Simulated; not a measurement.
# Zr2H2Sm2, r2SCAN: a self-consistent calculation at fixed positions

Program: an electronic-structure code (development build), plane waves with its own PAW datasets. The cell is a known structure type with other elements put in, at an estimated volume. It was generated, and needn't be a real material.

## Input

Lengths are in Å, energies in eV and positions fractional. Keys for the starting density, mixing and convergence are left out.

```yaml
crystal:
  lattice:
    - [3.665986, 0.0, 0.0]
    - [0.0, 3.665986, 0.0]
    - [0.0, 0.0, 8.051481]
  atoms:
    - { symbol: Zr, position: [0.0, 0.5, 0.16] }
    - { symbol: Zr, position: [0.5, 0.0, 0.84] }
    - { symbol: H, position: [0.0, 0.0, 0.0] }
    - { symbol: H, position: [0.5, 0.5, 0.0] }
    - { symbol: Sm, position: [0.0, 0.5, 0.675] }
    - { symbol: Sm, position: [0.5, 0.0, 0.325] }
kpoints:
  mp_grid: { grid: [5, 5, 3], shift: [0.0, 0.0, 0.5] }
magnetization:
  spin_polarized: false
scf:
  occupations: { method: fermi_dirac }
  lower_state_search: standard
hamiltonian:
  pseudopotentials: { kind: paw }
  xc: r2scan
basis:
  ecutwfc: 500
```

## Result

- Free energy: -24926.5518 eV per cell, -4154.4253 eV per atom (its zero depends on the PAW datasets)
- Energy extrapolated to zero smearing: -24926.3732 eV per cell
- Valence electrons: 58
- k-points at the start of the run: 38 (the crystal's symmetry wasn't imposed)
- Spin: not polarised

Electrons near each atom are the smooth valence density's integral over a sphere (radii in Å: Zr 1.40, H 0.66, Sm 1.40). The spheres may overlap, only waves up to 11 Å⁻¹ are summed, and the values aren't ionic charges.

| Atom | Electrons |
|---|---|
| Zr 1 | 10.17 |
| Zr 2 | 10.17 |
| H 3 | 0.64 |
| H 4 | 0.64 |
| Sm 5 | 13.97 |
| Sm 6 | 13.97 |

Long-wave Fourier components of the smooth valence density, as its integral over the cell times exp(-iG·r), in electrons:

| h k l | d, Å | Re | Im |
|---|---|---|---|
| 0 0 1 | 8.052 | 0.29 | 0.00 |
| 0 0 2 | 4.026 | -18.2 | 0.00 |
| 0 1 1 | 3.336 | 0.00 | -5.78 |
| 0 1 -1 | 3.336 | 0.00 | 5.78 |
| 1 0 1 | 3.336 | 0.00 | 5.78 |
| 1 0 -1 | 3.336 | 0.00 | -5.78 |
| 0 1 2 | 2.711 | 0.00 | 21.9 |
| 0 1 -2 | 2.711 | 0.00 | -21.9 |
| 1 0 2 | 2.711 | 0.00 | -21.9 |
| 1 0 -2 | 2.711 | 0.00 | 21.9 |
| 0 0 3 | 2.684 | 6.49 | 0.00 |
| 1 1 0 | 2.592 | -23.2 | 0.00 |
| 1 -1 0 | 2.592 | -23.2 | 0.00 |
| 1 1 1 | 2.467 | 2.57 | 0.00 |

This state isn't known to be the ground state.
